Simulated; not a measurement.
# SiNi2, revPBE: a self-consistent calculation at fixed positions

Program: an electronic-structure code (development build), plane waves with its own PAW datasets. The cell is a known structure type with other elements put in, then strained and with its atoms displaced. It was generated, and needn't be a real material.

## Input

Lengths are in Å, energies in eV and positions fractional. Keys for the starting density, mixing and convergence are left out.

```yaml
crystal:
  lattice:
    - [3.289579, -0.015207, 0.007699]
    - [-1.657959, 2.863055, -0.011568]
    - [0.01207, -0.013972, 5.178074]
  atoms:
    - { symbol: Si, position: [0.020646, 0.009593, 0.044184] }
    - { symbol: Ni, position: [0.339728, 0.68671, 0.263555] }
    - { symbol: Ni, position: [0.71971, 0.33188, 0.779889] }
kpoints:
  mp_grid: { grid: [6, 6, 4], shift: [0.5, 0.0, 0.5] }
magnetization:
  spin_polarized: false
scf:
  occupations: { method: fermi_dirac }
  lower_state_search: "off"
hamiltonian:
  pseudopotentials: { kind: paw }
  xc: revpbe
basis:
  ecutwfc: 420
```

## Result

- Free energy: -12323.8362 eV per cell, -4107.9454 eV per atom (its zero depends on the PAW datasets)
- Energy extrapolated to zero smearing: -12323.8112 eV per cell
- Valence electrons: 40
- k-points at the start of the run: 72
- Spin: not polarised

Electrons near each atom are the smooth valence density's integral over a sphere (radii in Å: Si 1.40, Ni 1.38). The spheres may overlap, only waves up to 11 Å⁻¹ are summed, and the values aren't ionic charges.

| Atom | Electrons |
|---|---|
| Si 1 | 3.84 |
| Ni 2 | 17.69 |
| Ni 3 | 17.44 |

Long-wave Fourier components of the smooth valence density, as its integral over the cell times exp(-iG·r), in electrons:

| h k l | d, Å | Re | Im |
|---|---|---|---|
| 0 0 1 | 5.178 | 4.20 | -0.95 |
| 1 -1 0 | 2.862 | -16.8 | 2.23 |
| 0 1 0 | 2.855 | -10.7 | 0.63 |
| 1 0 0 | 2.839 | -8.64 | 1.69 |
| 0 0 2 | 2.589 | -23.6 | 6.39 |
| 1 -1 1 | 2.512 | 17.1 | -4.69 |
| 0 1 -1 | 2.506 | -22.1 | -1.65 |
| 1 -1 -1 | 2.498 | -18.6 | -0.03 |
| 0 1 1 | 2.495 | 21.5 | -4.31 |
| 1 0 1 | 2.491 | -21.7 | 7.20 |
| 1 0 -1 | 2.488 | 22.7 | -1.05 |
| 1 -1 2 | 1.926 | 14.0 | -5.91 |
| 0 1 -2 | 1.923 | 6.71 | 1.47 |
| 1 0 2 | 1.914 | 4.76 | -2.37 |

This state isn't known to be the ground state.
